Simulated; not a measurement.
# As4Ru2, PBEsol +U with spin-orbit coupling: a self-consistent calculation at fixed positions

Program: an electronic-structure code (development build), plane waves with its own PAW datasets. The cell is a known structure type with other elements put in, at an estimated volume. It was generated, and needn't be a real material.

## Input

Lengths are in Å, energies in eV and positions fractional. Keys for the starting density, mixing and convergence are left out.

```yaml
crystal:
  lattice:
    - [3.689468, 0.0, 0.0]
    - [0.0, 3.689468, 0.0]
    - [0.0, 0.0, 7.556529]
  atoms:
    - { symbol: As, position: [0.0, 0.5, 0.33] }
    - { symbol: As, position: [0.5, 0.0, 0.67] }
    - { symbol: As, position: [0.0, 0.0, 0.0] }
    - { symbol: As, position: [0.5, 0.5, 0.0] }
    - { symbol: Ru, position: [0.0, 0.5, 0.735], spin: 2, spin_axis: [0.0, 0.0, 1.0] }
    - { symbol: Ru, position: [0.5, 0.0, 0.265], spin: -2, spin_axis: [0.0, 0.0, 1.0] }
kpoints:
  mp_grid: { grid: [5, 5, 3], shift: [0.5, 0.5, 0.5] }
magnetization:
  noncollinear: true
  spin_orbit: true
scf:
  occupations: { method: fermi_dirac }
hamiltonian:
  pseudopotentials: { kind: paw_fr }
  xc: pbesol
  hubbard:
    projectors: all-electron-ortho-atomic
    sites: [{ species: Ru, l: d, u_eff: 0.96 }]
basis:
  ecutwfc: 420
```

## Result

- Free energy: -30884.4766 eV per cell, -5147.4128 eV per atom (its zero depends on the PAW datasets)
- Energy extrapolated to zero smearing: -30884.3854 eV per cell
- Valence electrons: 92
- k-points at the start of the run: 13
- Spin: spinor wavefunctions, with every site's spin moment under 0.01 μB

Electrons near each atom are the smooth valence density's integral over a sphere (radii in Å: As 1.40, Ru 1.40). The spheres may overlap, only waves up to 11 Å⁻¹ are summed, and the values aren't ionic charges.

| Atom | Electrons |
|---|---|
| As 1 | 13.98 |
| As 2 | 13.98 |
| As 3 | 14.25 |
| As 4 | 14.25 |
| Ru 5 | 15.11 |
| Ru 6 | 15.11 |

Eigenvalues of the Hubbard occupation matrices (spin and orbital together):

- Ru 5 4d: 0.63 0.63 0.70 0.70 0.71 0.71 0.79 0.79 0.88 0.88
- Ru 6 4d: 0.63 0.63 0.70 0.70 0.71 0.71 0.79 0.79 0.88 0.88

Long-wave Fourier components of the smooth valence density, as its integral over the cell times exp(-iG·r), in electrons:

| h k l | d, Å | Re | Im |
|---|---|---|---|
| 0 0 1 | 7.556 | 11.5 | 0.00 |
| 0 0 2 | 3.778 | -12.1 | 0.00 |
| 0 1 1 | 3.315 | 0.00 | -2.33 |
| 0 1 -1 | 3.315 | 0.00 | 2.33 |
| 1 0 1 | 3.315 | 0.00 | 2.33 |
| 1 0 -1 | 3.315 | 0.00 | -2.33 |
| 0 1 2 | 2.640 | 0.00 | -12.4 |
| 0 1 -2 | 2.640 | 0.00 | 12.4 |
| 1 0 2 | 2.640 | 0.00 | 12.4 |
| 1 0 -2 | 2.640 | 0.00 | -12.4 |
| 1 1 0 | 2.609 | -16.6 | 0.00 |
| 1 -1 0 | 2.609 | -16.6 | 0.00 |
| 0 0 3 | 2.519 | 39.6 | 0.00 |
| 1 1 1 | 2.466 | 27.0 | 0.00 |

This state isn't known to be the ground state.
